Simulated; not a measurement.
# Ti2C2, r2SCAN: a self-consistent calculation at fixed positions

Program: an electronic-structure code (development build), plane waves with its own PAW datasets. The cell is disordered. It was generated, and needn't be a real material.

## Input

Lengths are in Å, energies in eV and positions fractional. Keys for the starting density, mixing and convergence are left out.

```yaml
crystal:
  lattice:
    - [2.799349, 0.167613, 0.059384]
    - [-0.691308, 4.069962, -0.263585]
    - [-0.191308, 0.063132, 4.54675]
  atoms:
    - { symbol: Ti, position: [0.249194, 0.746134, 0.568086] }
    - { symbol: Ti, position: [0.769537, 0.012264, 0.100669] }
    - { symbol: C, position: [0.828183, 0.186696, 0.62694] }
    - { symbol: C, position: [0.715637, 0.498207, 0.88797] }
kpoints:
  mp_grid: { grid: [6, 5, 4], shift: [0.0, 0.0, 0.0] }
magnetization:
  spin_polarized: false
scf:
  occupations: { method: gaussian, width: 0.0401 }
  lower_state_search: "off"
hamiltonian:
  pseudopotentials: { kind: paw }
  xc: r2scan
basis:
  ecutwfc: 500
```

## Result

- Free energy: -5509.5361 eV per cell, -1377.3840 eV per atom (its zero depends on the PAW datasets)
- Energy extrapolated to zero smearing: -5509.5355 eV per cell
- Valence electrons: 32
- k-points at the start of the run: 62
- Spin: not polarised

Electrons near each atom are the smooth valence density's integral over a sphere (radii in Å: Ti 1.40, C 1.06). The spheres may overlap, only waves up to 11 Å⁻¹ are summed, and the values aren't ionic charges.

| Atom | Electrons |
|---|---|
| Ti 1 | 11.03 |
| Ti 2 | 10.97 |
| C 3 | 3.61 |
| C 4 | 3.61 |

Long-wave Fourier components of the smooth valence density, as its integral over the cell times exp(-iG·r), in electrons:

| h k l | d, Å | Re | Im |
|---|---|---|---|
| 0 0 1 | 4.546 | -0.73 | 2.66 |
| 0 1 0 | 4.108 | 6.93 | 5.49 |
| 0 1 -1 | 3.119 | 5.43 | -0.31 |
| 0 1 1 | 2.981 | 1.66 | -10.7 |
| 1 0 0 | 2.787 | 1.42 | 3.92 |
| 1 -1 0 | 2.435 | -6.45 | 5.71 |
| 1 0 -1 | 2.403 | -4.10 | 10.4 |
| 1 0 1 | 2.350 | 3.49 | 10.1 |
| 0 0 2 | 2.273 | 5.61 | -9.58 |
| 1 1 0 | 2.197 | 8.17 | 3.92 |
| 1 -1 1 | 2.151 | 8.80 | -0.31 |
| 1 -1 -1 | 2.142 | 2.70 | 4.96 |
| 0 2 0 | 2.054 | 0.41 | -1.88 |
| 0 1 -2 | 2.028 | -1.20 | 9.09 |

This state isn't known to be the ground state.
